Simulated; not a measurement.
# Fe2O2Cl2, PBEsol: a self-consistent calculation at fixed positions

Program: an electronic-structure code (development build), plane waves with its own PAW datasets. The cell is strained, with displaced atoms. It was generated, and needn't be a real material.

## Input

Lengths are in Å, energies in eV and positions fractional. Keys for the starting density, mixing and convergence are left out.

```yaml
crystal:
  lattice:
    - [3.705632, -0.023287, 0.047913]
    - [-0.049369, 7.993157, 0.070716]
    - [0.042163, 0.029354, 3.276104]
  atoms:
    - { symbol: Fe, position: [0.010981, 0.048491, 0.50004], spin: 4, spin_axis: [1.0, 0.0, 0.0] }
    - { symbol: Fe, position: [0.547215, 0.890433, 0.01232], spin: 4, spin_axis: [-0.5, 0.86602, 0.0] }
    - { symbol: O, position: [0.997317, 0.90462, 0.965961] }
    - { symbol: O, position: [0.516228, 0.061265, 0.520735] }
    - { symbol: Cl, position: [0.027736, 0.29481, 0.006536] }
    - { symbol: Cl, position: [0.475183, 0.682835, 0.495541] }
kpoints:
  mp_grid: { grid: [5, 3, 6], shift: [0.5, 0.0, 0.0] }
magnetization:
  noncollinear: true
  spin_orbit: false
scf:
  occupations: { method: fermi_dirac }
hamiltonian:
  pseudopotentials: { kind: paw }
  xc: pbesol
basis:
  ecutwfc: 420
```

## Result

- Free energy: -12140.5962 eV per cell, -2023.4327 eV per atom (its zero depends on the PAW datasets)
- Energy extrapolated to zero smearing: -12140.5179 eV per cell
- Valence electrons: 58
- k-points at the start of the run: 46
- Spin: spinor wavefunctions
- Total spin moment of the cell: about (2.0, 3.4, 0.0) μB

Electrons near each atom are the smooth valence density's integral over a sphere (radii in Å: Fe 1.40, O 0.95, Cl 1.28). The spheres may overlap, only waves up to 11 Å⁻¹ are summed, and the values aren't ionic charges. The spin moments are the program's own, under a smooth weight round each atom that overlaps its neighbours', so an atom can show some of a neighbour's spin and they needn't add up to the total.

| Atom | Electrons | Spin moment (x, y, z), μB |
|---|---|---|
| Fe 1 | 16.32 | 2.89, 0.30, 0.00 |
| Fe 2 | 16.54 | -1.22, 2.49, 0.00 |
| O 3 | 5.81 | 0.09, 0.50, 0.00 |
| O 4 | 5.68 | 0.42, 0.25, 0.00 |
| Cl 5 | 6.09 | 0.16, 0.01, 0.00 |
| Cl 6 | 6.20 | -0.10, 0.18, 0.00 |

Long-wave Fourier components of the smooth valence density, as its integral over the cell times exp(-iG·r), in electrons:

| h k l | d, Å | Re | Im |
|---|---|---|---|
| 0 1 0 | 7.992 | 31.5 | 5.75 |
| 0 2 0 | 3.996 | 11.2 | 5.45 |
| 1 0 0 | 3.704 | 0.45 | 1.97 |
| 1 -1 0 | 3.377 | 5.03 | 16.7 |
| 1 1 0 | 3.345 | 0.13 | -10.9 |
| 0 0 1 | 3.275 | -0.10 | 0.40 |
| 0 1 1 | 3.050 | -1.92 | 8.74 |
| 0 1 -1 | 3.011 | -2.31 | 7.29 |
| 1 -2 0 | 2.734 | 8.19 | 6.86 |
| 1 2 0 | 2.700 | 1.49 | -4.71 |
| 0 3 0 | 2.664 | 7.00 | 2.21 |
| 0 2 1 | 2.556 | -7.92 | 26.1 |
| 0 2 -1 | 2.511 | -8.52 | 24.4 |
| 1 0 1 | 2.486 | -6.99 | 4.32 |

This state isn't known to be the ground state.
